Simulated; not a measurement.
# Cl4, PBE with spin-orbit coupling: a self-consistent calculation at fixed positions

Program: an electronic-structure code (development build), plane waves with its own PAW datasets. The cell is a known structure type with other elements put in, at an estimated volume, with no exact symmetry. It was generated, and needn't be a real material.

## Input

Lengths are in Å, energies in eV and positions fractional. Keys for the starting density, mixing and convergence are left out.

```yaml
crystal:
  lattice:
    - [3.16344401, 2.20752544, 0.03820983]
    - [3.12650672, -2.15353454, 0.03055183]
    - [-0.08993865, -0.01464014, -8.29373725]
  atoms:
    - { symbol: Cl, position: [0.100157, 0.897582, 0.874903] }
    - { symbol: Cl, position: [0.364313, 0.610456, 0.40384] }
    - { symbol: Cl, position: [0.862767, 0.211523, 0.099443] }
    - { symbol: Cl, position: [0.677806, 0.351926, 0.598674] }
kpoints:
  mp_grid: { grid: [5, 5, 2], shift: [0.5, 0.5, 0.0] }
magnetization:
  noncollinear: true
  spin_orbit: true
scf:
  occupations: { method: fermi_dirac }
hamiltonian:
  pseudopotentials: { kind: paw_fr }
  xc: pbe
basis:
  ecutwfc: 420
```

## Result

- Free energy: -4317.6402 eV per cell, -1079.4100 eV per atom (its zero depends on the PAW datasets)
- Energy extrapolated to zero smearing: -4317.6397 eV per cell
- Valence electrons: 28
- k-points at the start of the run: 26
- Spin: spinor wavefunctions, with every site's spin moment under 0.01 μB

Electrons near each atom are the smooth valence density's integral over a sphere (radii in Å: Cl 1.28). The spheres may overlap, only waves up to 11 Å⁻¹ are summed, and the values aren't ionic charges.

| Atom | Electrons |
|---|---|
| Cl 1 | 6.00 |
| Cl 2 | 6.15 |
| Cl 3 | 6.00 |
| Cl 4 | 6.15 |

Long-wave Fourier components of the smooth valence density, as its integral over the cell times exp(-iG·r), in electrons:

| h k l | d, Å | Re | Im |
|---|---|---|---|
| 0 0 1 | 8.292 | -0.73 | 0.86 |
| 0 0 2 | 4.146 | 4.82 | 0.20 |
| 1 0 0 | 3.612 | 1.45 | 1.34 |
| 0 1 0 | 3.555 | -1.33 | -2.23 |
| 1 0 -1 | 3.330 | 8.05 | -0.84 |
| 1 0 1 | 3.293 | 7.16 | 1.50 |
| 0 1 -1 | 3.279 | 7.70 | -2.81 |
| 0 1 1 | 3.256 | 6.36 | 1.03 |
| 1 1 0 | 3.144 | 13.6 | -1.63 |
| 1 1 -1 | 2.961 | -0.37 | -1.71 |
| 1 1 1 | 2.919 | -0.82 | -0.45 |
| 0 0 3 | 2.764 | -1.53 | -0.83 |
| 1 0 -2 | 2.744 | -8.96 | 0.81 |
| 0 1 -2 | 2.712 | 7.18 | -2.10 |

This state isn't known to be the ground state.
